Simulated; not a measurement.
# Ho2CdSi2, r2SCAN: a self-consistent calculation at fixed positions

Program: an electronic-structure code (development build), plane waves with its own PAW datasets. The cell is a known structure type with other elements put in, at an estimated volume. It was generated, and needn't be a real material.

## Input

Lengths are in Å, energies in eV and positions fractional. Keys for the starting density, mixing and convergence are left out.

```yaml
crystal:
  lattice:
    - [0.0, 0.0, 4.22224]
    - [4.502533, -3.008687, 2.11112]
    - [4.502533, 3.008687, -2.11112]
  atoms:
    - { symbol: Ho, position: [0.5, 0.71231, 0.71231] }
    - { symbol: Ho, position: [0.5, 0.28769, 0.28769] }
    - { symbol: Cd, position: [0.0, 0.0, 0.0] }
    - { symbol: Si, position: [0.7896, 0.7104, 0.2896] }
    - { symbol: Si, position: [0.2104, 0.2896, 0.7104] }
kpoints:
  mp_grid: { grid: [5, 4, 4], shift: [0.0, 0.0, 0.0] }
magnetization:
  spin_polarized: false
scf:
  occupations: { method: fermi_dirac }
  lower_state_search: standard
hamiltonian:
  pseudopotentials: { kind: paw }
  xc: r2scan
basis:
  ecutwfc: 500
```

## Result

- Free energy: -32204.8481 eV per cell, -6440.9696 eV per atom (its zero depends on the PAW datasets)
- Energy extrapolated to zero smearing: -32204.4503 eV per cell
- Valence electrons: 70
- k-points at the start of the run: 27
- Spin: not polarised

Electrons near each atom are the smooth valence density's integral over a sphere (radii in Å: Ho 1.40, Cd 1.40, Si 1.40). The spheres may overlap, only waves up to 11 Å⁻¹ are summed, and the values aren't ionic charges.

| Atom | Electrons |
|---|---|
| Ho 1 | 18.86 |
| Ho 2 | 18.86 |
| Cd 3 | 18.86 |
| Si 4 | 3.30 |
| Si 5 | 3.30 |

Long-wave Fourier components of the smooth valence density, as its integral over the cell times exp(-iG·r), in electrons:

| h k l | d, Å | Re | Im |
|---|---|---|---|
| 0 1 0 | 5.003 | 7.63 | 0.00 |
| 0 0 1 | 5.003 | 7.63 | 0.00 |
| 0 1 1 | 4.503 | -8.69 | 0.00 |
| 1 1 0 | 3.823 | 19.0 | 0.00 |
| 1 0 -1 | 3.823 | 19.0 | 0.00 |
| 1 0 0 | 3.456 | -14.0 | 0.00 |
| 1 1 -1 | 3.456 | -14.0 | 0.00 |
| 0 1 -1 | 3.009 | 38.5 | 0.00 |
| 1 0 -2 | 2.742 | 35.6 | 0.00 |
| 1 1 1 | 2.742 | 35.6 | 0.00 |
| 1 2 0 | 2.742 | 35.6 | 0.00 |
| 1 -1 -1 | 2.742 | 35.6 | 0.00 |
| 0 1 2 | 2.686 | 28.3 | 0.00 |
| 0 2 1 | 2.686 | 28.3 | 0.00 |

This state isn't known to be the ground state.
